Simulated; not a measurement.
# Co2RuC6N6, r2SCAN: a self-consistent calculation at fixed positions

Program: an electronic-structure code (development build), plane waves with its own PAW datasets. The cell is a known structure type with other elements put in, at an estimated volume. It was generated, and needn't be a real material.

## Input

Lengths are in Å, energies in eV and positions fractional. Keys for the starting density, mixing and convergence are left out.

```yaml
crystal:
  lattice:
    - [0.0, 5.044397, 5.044397]
    - [5.044397, 0.0, 5.044397]
    - [5.044397, 5.044397, 0.0]
  atoms:
    - { symbol: Co, position: [0.5, 0.5, 0.5] }
    - { symbol: Co, position: [0.25, 0.25, 0.25] }
    - { symbol: Ru, position: [0.0, 0.0, 0.0] }
    - { symbol: C, position: [0.81, 0.19, 0.19] }
    - { symbol: C, position: [0.81, 0.19, 0.81] }
    - { symbol: C, position: [0.19, 0.81, 0.81] }
    - { symbol: C, position: [0.19, 0.81, 0.19] }
    - { symbol: C, position: [0.81, 0.81, 0.19] }
    - { symbol: C, position: [0.19, 0.19, 0.81] }
    - { symbol: "N", position: [0.69, 0.31, 0.31] }
    - { symbol: "N", position: [0.69, 0.31, 0.69] }
    - { symbol: "N", position: [0.31, 0.69, 0.69] }
    - { symbol: "N", position: [0.31, 0.69, 0.31] }
    - { symbol: "N", position: [0.69, 0.69, 0.31] }
    - { symbol: "N", position: [0.31, 0.31, 0.69] }
kpoints:
  mp_grid: { grid: [3, 3, 3], shift: [0.0, 0.0, 0.0] }
magnetization:
  spin_polarized: false
scf:
  occupations: { method: gaussian, width: 0.1653 }
  lower_state_search: "off"
hamiltonian:
  pseudopotentials: { kind: paw }
  xc: r2scan
basis:
  ecutwfc: 500
```

## Result

- Free energy: -19961.6637 eV per cell, -1330.7776 eV per atom (its zero depends on the PAW datasets)
- Energy extrapolated to zero smearing: -19961.5365 eV per cell
- Valence electrons: 104
- k-points at the start of the run: 4
- Spin: not polarised

Electrons near each atom are the smooth valence density's integral over a sphere (radii in Å: Co 1.39, Ru 1.40, C 1.06, N 1.02). The spheres may overlap, only waves up to 11 Å⁻¹ are summed, and the values aren't ionic charges.

| Atom | Electrons |
|---|---|
| Co 1 | 17.76 |
| Co 2 | 15.54 |
| Ru 3 | 16.76 |
| C 4 | 4.54 |
| C 5 | 4.54 |
| C 6 | 4.54 |
| C 7 | 4.54 |
| C 8 | 4.54 |
| C 9 | 4.54 |
| N 10 | 5.28 |
| N 11 | 5.28 |
| N 12 | 5.28 |
| N 13 | 5.28 |
| N 14 | 5.28 |
| N 15 | 5.28 |

Long-wave Fourier components of the smooth valence density, as its integral over the cell times exp(-iG·r), in electrons:

| h k l | d, Å | Re | Im |
|---|---|---|---|
| 0 0 1 | 5.825 | -4.01 | -15.1 |
| 0 1 0 | 5.825 | -4.01 | -15.1 |
| 1 0 0 | 5.825 | -4.01 | -15.1 |
| 1 1 1 | 5.825 | -4.01 | 15.1 |
| 0 1 1 | 5.044 | 32.5 | 0.00 |
| 1 0 1 | 5.044 | 32.5 | 0.00 |
| 1 1 0 | 5.044 | 32.5 | 0.00 |
| 0 1 -1 | 3.567 | 32.0 | 0.00 |
| 1 0 -1 | 3.567 | 32.0 | 0.00 |
| 1 1 2 | 3.567 | 32.0 | 0.00 |
| 1 2 1 | 3.567 | 32.0 | 0.00 |
| 1 -1 0 | 3.567 | 32.0 | 0.00 |
| 2 1 1 | 3.567 | 32.0 | 0.00 |
| 0 1 2 | 3.042 | -2.25 | 12.7 |

This state isn't known to be the ground state.
